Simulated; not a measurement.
# Rb2CaC4, PBE: a self-consistent calculation at fixed positions

Program: an electronic-structure code (development build), plane waves with its own PAW datasets. The cell is a known structure type with other elements put in, at an estimated volume. It was generated, and needn't be a real material.

## Input

Lengths are in Å, energies in eV and positions fractional. Keys for the starting density, mixing and convergence are left out.

```yaml
crystal:
  lattice:
    - [0.0, 4.579278, 0.0]
    - [4.579278, 0.0, 0.0]
    - [2.289639, 2.289639, -7.550678]
  atoms:
    - { symbol: Rb, position: [0.35, 0.35, 0.3] }
    - { symbol: Rb, position: [0.65, 0.65, 0.7] }
    - { symbol: Ca, position: [0.0, 0.0, 0.0] }
    - { symbol: C, position: [0.15, 0.15, 0.7] }
    - { symbol: C, position: [0.85, 0.85, 0.3] }
    - { symbol: C, position: [0.0, 0.5, 0.0] }
    - { symbol: C, position: [0.5, 0.0, 0.0] }
kpoints:
  mp_grid: { grid: [4, 4, 3], shift: [0.5, 0.5, 0.5] }
magnetization:
  spin_polarized: false
scf:
  occupations: { method: gaussian, width: 0.1654 }
  lower_state_search: "off"
hamiltonian:
  pseudopotentials: { kind: paw }
  xc: pbe
basis:
  ecutwfc: 420
```

## Result

- Free energy: -9335.2565 eV per cell, -1333.6081 eV per atom (its zero depends on the PAW datasets)
- Energy extrapolated to zero smearing: -9335.1908 eV per cell
- Valence electrons: 44
- k-points at the start of the run: 16
- Spin: not polarised

Electrons near each atom are the smooth valence density's integral over a sphere (radii in Å: Rb 1.40, Ca 1.40, C 1.06). The spheres may overlap, only waves up to 11 Å⁻¹ are summed, and the values aren't ionic charges.

| Atom | Electrons |
|---|---|
| Rb 1 | 7.48 |
| Rb 2 | 7.48 |
| Ca 3 | 9.18 |
| C 4 | 3.13 |
| C 5 | 3.13 |
| C 6 | 3.18 |
| C 7 | 3.18 |

Long-wave Fourier components of the smooth valence density, as its integral over the cell times exp(-iG·r), in electrons:

| h k l | d, Å | Re | Im |
|---|---|---|---|
| 0 0 1 | 7.551 | 9.36 | 0.00 |
| 0 1 0 | 4.382 | 3.99 | 0.00 |
| 0 1 1 | 4.382 | 3.99 | 0.00 |
| 1 0 0 | 4.382 | 3.99 | 0.00 |
| 1 0 1 | 4.382 | 3.99 | 0.00 |
| 0 0 2 | 3.775 | -0.85 | 0.00 |
| 0 1 2 | 3.387 | 10.6 | 0.00 |
| 0 1 -1 | 3.387 | 10.6 | 0.00 |
| 1 0 2 | 3.387 | 10.6 | 0.00 |
| 1 0 -1 | 3.387 | 10.6 | 0.00 |
| 1 1 1 | 3.238 | 15.3 | 0.00 |
| 1 -1 0 | 3.238 | 15.3 | 0.00 |
| 1 1 0 | 2.976 | -2.70 | 0.00 |
| 1 1 2 | 2.976 | -2.70 | 0.00 |

This state isn't known to be the ground state.
